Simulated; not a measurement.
# Na4GeMg, PBE: a self-consistent calculation at fixed positions

Program: an electronic-structure code (development build), plane waves with its own PAW datasets. The cell is a known structure type with other elements put in, at an estimated volume. It was generated, and needn't be a real material.

## Input

Lengths are in Å, energies in eV and positions fractional. Keys for the starting density, mixing and convergence are left out.

```yaml
crystal:
  lattice:
    - [0.0, 3.818792, 3.818792]
    - [3.818792, 0.0, 3.818792]
    - [3.818792, 3.818792, 0.0]
  atoms:
    - { symbol: Na, position: [0.625, 0.625, 0.625] }
    - { symbol: Na, position: [0.125, 0.625, 0.625] }
    - { symbol: Na, position: [0.625, 0.625, 0.125] }
    - { symbol: Na, position: [0.625, 0.125, 0.625] }
    - { symbol: Ge, position: [0.0, 0.0, 0.0] }
    - { symbol: Mg, position: [0.25, 0.25, 0.25] }
kpoints:
  mp_grid: { grid: [4, 4, 4], shift: [0.0, 0.0, 0.0] }
magnetization:
  spin_polarized: false
scf:
  occupations: { method: fermi_dirac, width: 0.0945 }
  lower_state_search: "off"
hamiltonian:
  pseudopotentials: { kind: paw }
  xc: pbe
basis:
  ecutwfc: 420
```

## Result

- Free energy: -12161.8372 eV per cell, -2026.9729 eV per atom (its zero depends on the PAW datasets)
- Energy extrapolated to zero smearing: -12161.8244 eV per cell
- Valence electrons: 60
- k-points at the start of the run: 8
- Spin: not polarised

Electrons near each atom are the smooth valence density's integral over a sphere (radii in Å: Na 1.40, Ge 1.40, Mg 1.40). The spheres may overlap, only waves up to 11 Å⁻¹ are summed, and the values aren't ionic charges.

| Atom | Electrons |
|---|---|
| Na 1 | 8.55 |
| Na 2 | 8.55 |
| Na 3 | 8.55 |
| Na 4 | 8.55 |
| Ge 5 | 12.69 |
| Mg 6 | 8.90 |

Long-wave Fourier components of the smooth valence density, as its integral over the cell times exp(-iG·r), in electrons:

| h k l | d, Å | Re | Im |
|---|---|---|---|
| 0 0 1 | 4.410 | 0.94 | 2.43 |
| 0 1 0 | 4.410 | 0.94 | 2.43 |
| 1 0 0 | 4.410 | 0.94 | 2.43 |
| 1 1 1 | 4.410 | 0.94 | -2.43 |
| 0 1 1 | 3.819 | 3.15 | 0.00 |
| 1 0 1 | 3.819 | 3.15 | 0.00 |
| 1 1 0 | 3.819 | 3.15 | 0.00 |
| 0 1 -1 | 2.700 | 15.7 | 0.00 |
| 1 0 -1 | 2.700 | 15.7 | 0.00 |
| 1 1 2 | 2.700 | 15.7 | 0.00 |
| 1 2 1 | 2.700 | 15.7 | 0.00 |
| 1 -1 0 | 2.700 | 15.7 | 0.00 |
| 2 1 1 | 2.700 | 15.7 | 0.00 |
| 0 1 2 | 2.303 | 16.3 | 14.5 |

This state isn't known to be the ground state.
